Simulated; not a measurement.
# P2Ba3O8, LDA: a self-consistent calculation at fixed positions

Program: an electronic-structure code (development build), plane waves with its own PAW datasets. The cell is disordered. It was generated, and needn't be a real material.

## Input

Lengths are in Å, energies in eV and positions fractional. Keys for the starting density, mixing and convergence are left out.

```yaml
crystal:
  lattice:
    - [5.610068, 0.435072, -0.722665]
    - [-0.010293, 6.140736, -0.730564]
    - [0.826274, -1.038593, 6.307834]
  atoms:
    - { symbol: P, position: [0.565161, 0.870709, 0.312436] }
    - { symbol: P, position: [0.712739, 0.342409, 0.798133] }
    - { symbol: Ba, position: [0.937513, 0.160741, 0.363112] }
    - { symbol: Ba, position: [0.705407, 0.849529, 0.760755] }
    - { symbol: Ba, position: [0.391749, 0.437397, 0.228851] }
    - { symbol: O, position: [0.290022, 0.28997, 0.800589] }
    - { symbol: O, position: [0.396732, 0.143593, 0.527546] }
    - { symbol: O, position: [0.991129, 0.428531, 0.994243] }
    - { symbol: O, position: [0.7273, 0.615366, 0.060972] }
    - { symbol: O, position: [0.096719, 0.071209, 0.733215] }
    - { symbol: O, position: [0.413583, 0.509161, 0.718527] }
    - { symbol: O, position: [0.00283, 0.726471, 0.109723] }
    - { symbol: O, position: [0.210997, 0.845057, 0.50221] }
kpoints:
  mp_grid: { grid: [3, 3, 3], shift: [0.0, 0.0, 0.5] }
magnetization:
  spin_polarized: false
scf:
  occupations: { method: gaussian, width: 0.1294 }
  lower_state_search: "off"
hamiltonian:
  pseudopotentials: { kind: paw }
  xc: lda
basis:
  ecutwfc: 420
```

## Result

- Free energy: -23215.0893 eV per cell, -1785.7761 eV per atom (its zero depends on the PAW datasets)
- Energy extrapolated to zero smearing: -23215.0497 eV per cell
- Valence electrons: 88
- k-points at the start of the run: 14
- Spin: not polarised

Electrons near each atom are the smooth valence density's integral over a sphere (radii in Å: P 1.39, Ba 1.40, O 0.95). The spheres may overlap, only waves up to 11 Å⁻¹ are summed, and the values aren't ionic charges.

| Atom | Electrons |
|---|---|
| P 1 | 4.50 |
| P 2 | 4.55 |
| Ba 3 | 7.44 |
| Ba 4 | 7.39 |
| Ba 5 | 7.42 |
| O 6 | 5.32 |
| O 7 | 5.46 |
| O 8 | 5.44 |
| O 9 | 5.54 |
| O 10 | 5.37 |
| O 11 | 5.43 |
| O 12 | 5.38 |
| O 13 | 5.35 |

Long-wave Fourier components of the smooth valence density, as the integral over the cell of the density times exp(-iG·r), in electrons:

| h k l | d, Å | Re | Im |
|---|---|---|---|
| 0 0 1 | 6.195 | 0.22 | 6.50 |
| 0 1 0 | 5.920 | -3.23 | -3.63 |
| 1 0 0 | 5.650 | 0.38 | -4.45 |
| 0 1 -1 | 5.029 | -25.2 | 1.37 |
| 1 1 0 | 4.285 | -3.22 | -0.16 |
| 1 0 1 | 4.206 | 12.0 | 7.02 |
| 1 0 -1 | 4.144 | 4.13 | 15.1 |
| 1 -1 0 | 3.914 | 15.0 | -1.70 |
| 1 1 -1 | 3.883 | -12.4 | 3.78 |
| 0 1 1 | 3.789 | -11.1 | 7.42 |
| 1 -1 1 | 3.642 | 1.43 | 8.30 |
| 1 1 1 | 3.249 | -8.17 | -0.34 |
| 0 1 -2 | 3.121 | -9.17 | -0.02 |
| 0 0 2 | 3.098 | -5.17 | -3.20 |

This state isn't known to be the ground state.
